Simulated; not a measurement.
# OsF5, HSE06: a self-consistent calculation at fixed positions

Program: an electronic-structure code (development build), plane waves with its own PAW datasets. The cell is a known structure type with other elements put in, at an estimated volume. It was generated, and needn't be a real material.

## Input

Lengths are in Å, energies in eV and positions fractional. Keys for the starting density, mixing and convergence are left out.

```yaml
crystal:
  lattice:
    - [0.0, 0.0, 4.304992]
    - [3.138696, -3.138696, 2.152496]
    - [3.138696, 3.138696, -2.152496]
  atoms:
    - { symbol: Os, position: [0.0, 0.0, 0.0], spin: 2.0 }
    - { symbol: F, position: [0.113, 0.172, 0.398] }
    - { symbol: F, position: [0.285, 0.602, 0.172] }
    - { symbol: F, position: [0.887, 0.828, 0.602] }
    - { symbol: F, position: [0.715, 0.398, 0.828] }
    - { symbol: F, position: [0.5, 0.0, 0.0] }
kpoints:
  mp_grid: { grid: [5, 4, 4], shift: [0, 0, 0] }
magnetization:
  spin_polarized: true
scf:
  occupations: { method: gaussian, width: 0.0366 }
hamiltonian:
  pseudopotentials: { kind: paw }
  xc: hse06
total_charge: 1
basis:
  ecutwfc: 420
```

## Result

- Free energy: -15423.2879 eV per cell, -2570.5480 eV per atom (its zero depends on the PAW datasets)
- Energy extrapolated to zero smearing: -15423.2879 eV per cell
- Valence electrons: 50
- k-points at the start of the run: 42
- Spin: collinear
- Total spin moment of the cell: about 2.0 μB

Electrons near each atom are the smooth valence density's integral over a sphere (radii in Å: Os 1.40, F 0.96). The spheres may overlap, only waves up to 11 Å⁻¹ are summed, and the values aren't ionic charges. The spin moments are the program's own, from other spheres that don't overlap.

| Atom | Electrons | Spin moment, μB |
|---|---|---|
| Os 1 | 14.48 | 0.99 |
| F 2 | 6.59 | 0.11 |
| F 3 | 6.59 | 0.11 |
| F 4 | 6.59 | 0.11 |
| F 5 | 6.59 | 0.11 |
| F 6 | 6.63 | 0.04 |

Long-wave Fourier components of the smooth valence density, as its integral over the cell times exp(-iG·r), in electrons:

| h k l | d, Å | Re | Im |
|---|---|---|---|
| 0 0 1 | 4.439 | 13.4 | 0.00 |
| 0 1 0 | 4.439 | 13.4 | 0.00 |
| 1 0 -1 | 3.550 | 10.3 | 0.00 |
| 1 1 -1 | 3.550 | 10.3 | 0.00 |
| 1 0 0 | 3.550 | 10.3 | 0.00 |
| 1 1 0 | 3.550 | 10.3 | 0.00 |
| 0 1 1 | 3.139 | 6.10 | 0.00 |
| 0 1 -1 | 3.139 | 6.10 | 0.00 |
| 1 0 1 | 2.352 | -16.0 | 0.00 |
| 1 0 -2 | 2.352 | 6.61 | 0.00 |
| 1 1 1 | 2.352 | 6.61 | 0.00 |
| 1 1 -2 | 2.352 | -16.0 | 0.00 |
| 1 2 0 | 2.352 | -16.0 | 0.00 |
| 1 2 -1 | 2.352 | 6.61 | 0.00 |

This state isn't known to be the ground state.
